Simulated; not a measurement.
# Br8Rb2Ag2, a composed functional: a self-consistent calculation at fixed positions

Program: an electronic-structure code (development build), plane waves with its own PAW datasets. The cell is a known structure type with other elements put in, at an estimated volume, with no exact symmetry. It was generated, and needn't be a real material.

## Input

Lengths are in Å, energies in eV and positions fractional. Keys for the starting density, mixing and convergence are left out.

```yaml
crystal:
  lattice:
    - [-0.02048899, 5.97288505, 0.0374136]
    - [1.39036846, -2.95238616, 6.09933162]
    - [9.77843124, -0.03388208, 0.05098197]
  atoms:
    - { symbol: Br, position: [0.316766, 0.029048, 0.124396] }
    - { symbol: Br, position: [0.791107, 0.93579, 0.359514] }
    - { symbol: Br, position: [0.71909, 0.960362, 0.857013] }
    - { symbol: Br, position: [0.202088, 0.016747, 0.656485] }
    - { symbol: Rb, position: [0.686816, 0.47822, 0.758902] }
    - { symbol: Rb, position: [0.305888, 0.525734, 0.253145] }
    - { symbol: Br, position: [0.170497, 0.394099, 0.921025] }
    - { symbol: Br, position: [0.282562, 0.629094, 0.581873] }
    - { symbol: Br, position: [0.807747, 0.624775, 0.058802] }
    - { symbol: Br, position: [0.678295, 0.369888, 0.421611] }
    - { symbol: Ag, position: [0.006054, 0.016364, 0.995501] }
    - { symbol: Ag, position: [0.527858, 0.015921, 0.50102] }
kpoints:
  mp_grid: { grid: [4, 3, 2], shift: [0.0, 0.5, 0.5] }
magnetization:
  spin_polarized: false
scf:
  occupations: { method: fermi_dirac, width: 0.1221 }
  lower_state_search: "off"
hamiltonian:
  pseudopotentials: { kind: paw }
  xc: { exchange: rpbe, correlation: lda }
basis:
  ecutwfc: 420
```

## Result

- Free energy: -44573.9349 eV per cell, -3714.4946 eV per atom (its zero depends on the PAW datasets)
- Energy extrapolated to zero smearing: -44573.9155 eV per cell
- Valence electrons: 112
- k-points at the start of the run: 12
- Spin: not polarised

Electrons near each atom are the smooth valence density's integral over a sphere (radii in Å: Br 1.40, Rb 1.40, Ag 1.40). The spheres may overlap, only waves up to 11 Å⁻¹ are summed, and the values aren't ionic charges.

| Atom | Electrons |
|---|---|
| Br 1 | 6.32 |
| Br 2 | 6.14 |
| Br 3 | 6.44 |
| Br 4 | 6.10 |
| Rb 5 | 7.49 |
| Rb 6 | 7.49 |
| Br 7 | 6.23 |
| Br 8 | 6.18 |
| Br 9 | 6.19 |
| Br 10 | 6.37 |
| Ag 11 | 18.77 |
| Ag 12 | 18.44 |

Long-wave Fourier components of the smooth valence density, as its integral over the cell times exp(-iG·r), in electrons:

| h k l | d, Å | Re | Im |
|---|---|---|---|
| 0 0 1 | 9.527 | 1.56 | 2.35 |
| 0 1 0 | 6.110 | 25.1 | -0.77 |
| 0 1 1 | 5.767 | 1.49 | 0.44 |
| 1 0 0 | 5.393 | -3.93 | 2.37 |
| 1 -1 0 | 5.339 | 5.52 | 1.60 |
| 1 0 1 | 4.887 | 31.5 | -0.69 |
| 1 -1 -1 | 4.886 | 31.1 | -0.53 |
| 0 0 2 | 4.764 | 26.8 | 2.50 |
| 0 1 -1 | 4.686 | -1.66 | -1.03 |
| 1 0 -1 | 4.521 | 36.1 | -4.64 |
| 1 -1 1 | 4.459 | 37.1 | -0.09 |
| 0 1 2 | 4.249 | 36.6 | -4.07 |
| 1 -1 -2 | 3.760 | 10.0 | -2.59 |
| 1 0 2 | 3.743 | -11.8 | 4.03 |

This state isn't known to be the ground state.
